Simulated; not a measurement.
# Pt4Sm4Ge4, r2SCAN: a self-consistent calculation at fixed positions

Program: an electronic-structure code (development build), plane waves with its own PAW datasets. The cell is a known structure type with other elements put in, then strained and with its atoms displaced. It was generated, and needn't be a real material.

## Input

Lengths are in Å, energies in eV and positions fractional. Keys for the starting density, mixing and convergence are left out.

```yaml
crystal:
  lattice:
    - [7.284951, -0.025187, -0.025929]
    - [-0.015038, 4.344543, 0.006689]
    - [-0.02985, 0.012898, 8.364788]
  atoms:
    - { symbol: Pt, position: [0.171815, 0.244128, 0.079481] }
    - { symbol: Pt, position: [0.361816, 0.717737, 0.555957] }
    - { symbol: Pt, position: [0.652768, 0.210085, 0.451226] }
    - { symbol: Pt, position: [0.825853, 0.692085, 0.926325] }
    - { symbol: Sm, position: [0.977206, 0.253595, 0.613499] }
    - { symbol: Sm, position: [0.481253, 0.753062, 0.188207] }
    - { symbol: Sm, position: [0.499903, 0.233331, 0.79596] }
    - { symbol: Sm, position: [0.988968, 0.688485, 0.294882] }
    - { symbol: Ge, position: [0.218074, 0.244676, 0.399661] }
    - { symbol: Ge, position: [0.227276, 0.724326, 0.860475] }
    - { symbol: Ge, position: [0.714172, 0.227225, 0.154965] }
    - { symbol: Ge, position: [0.7572, 0.721004, 0.605539] }
kpoints:
  mp_grid: { grid: [3, 4, 2], shift: [0.0, 0.0, 0.5] }
magnetization:
  spin_polarized: false
scf:
  occupations: { method: fermi_dirac }
  lower_state_search: standard
hamiltonian:
  pseudopotentials: { kind: paw }
  xc: r2scan
basis:
  ecutwfc: 500
```

## Result

- Free energy: -100378.9415 eV per cell, -8364.9118 eV per atom (its zero depends on the PAW datasets)
- Energy extrapolated to zero smearing: -100378.5704 eV per cell
- Valence electrons: 192
- k-points at the start of the run: 12
- Spin: not polarised

Electrons near each atom are the smooth valence density's integral over a sphere (radii in Å: Pt 1.40, Sm 1.40, Ge 1.40). The spheres may overlap, only waves up to 11 Å⁻¹ are summed, and the values aren't ionic charges.

| Atom | Electrons |
|---|---|
| Pt 1 | 16.82 |
| Pt 2 | 16.88 |
| Pt 3 | 17.07 |
| Pt 4 | 16.76 |
| Sm 5 | 13.97 |
| Sm 6 | 13.71 |
| Sm 7 | 13.64 |
| Sm 8 | 13.77 |
| Ge 9 | 13.19 |
| Ge 10 | 12.81 |
| Ge 11 | 13.04 |
| Ge 12 | 13.17 |

Long-wave Fourier components of the smooth valence density, as its integral over the cell times exp(-iG·r), in electrons:

| h k l | d, Å | Re | Im |
|---|---|---|---|
| 0 0 1 | 8.365 | -12.6 | -4.22 |
| 1 0 0 | 7.285 | -2.65 | 2.44 |
| 1 0 -1 | 5.513 | 7.76 | -0.75 |
| 1 0 1 | 5.474 | 3.90 | -6.89 |
| 0 1 0 | 4.344 | -8.96 | -1.85 |
| 0 0 2 | 4.182 | 12.4 | -8.09 |
| 0 1 1 | 3.860 | -15.9 | 3.24 |
| 0 1 -1 | 3.851 | 12.6 | 10.8 |
| 1 -1 0 | 3.743 | -7.70 | 0.76 |
| 1 1 0 | 3.720 | -8.54 | 0.65 |
| 2 0 0 | 3.642 | -21.3 | -3.74 |
| 1 0 -2 | 3.638 | -5.32 | -3.28 |
| 1 0 2 | 3.616 | 14.6 | 2.87 |
| 1 -1 -1 | 3.424 | 0.70 | -14.2 |

This state isn't known to be the ground state.
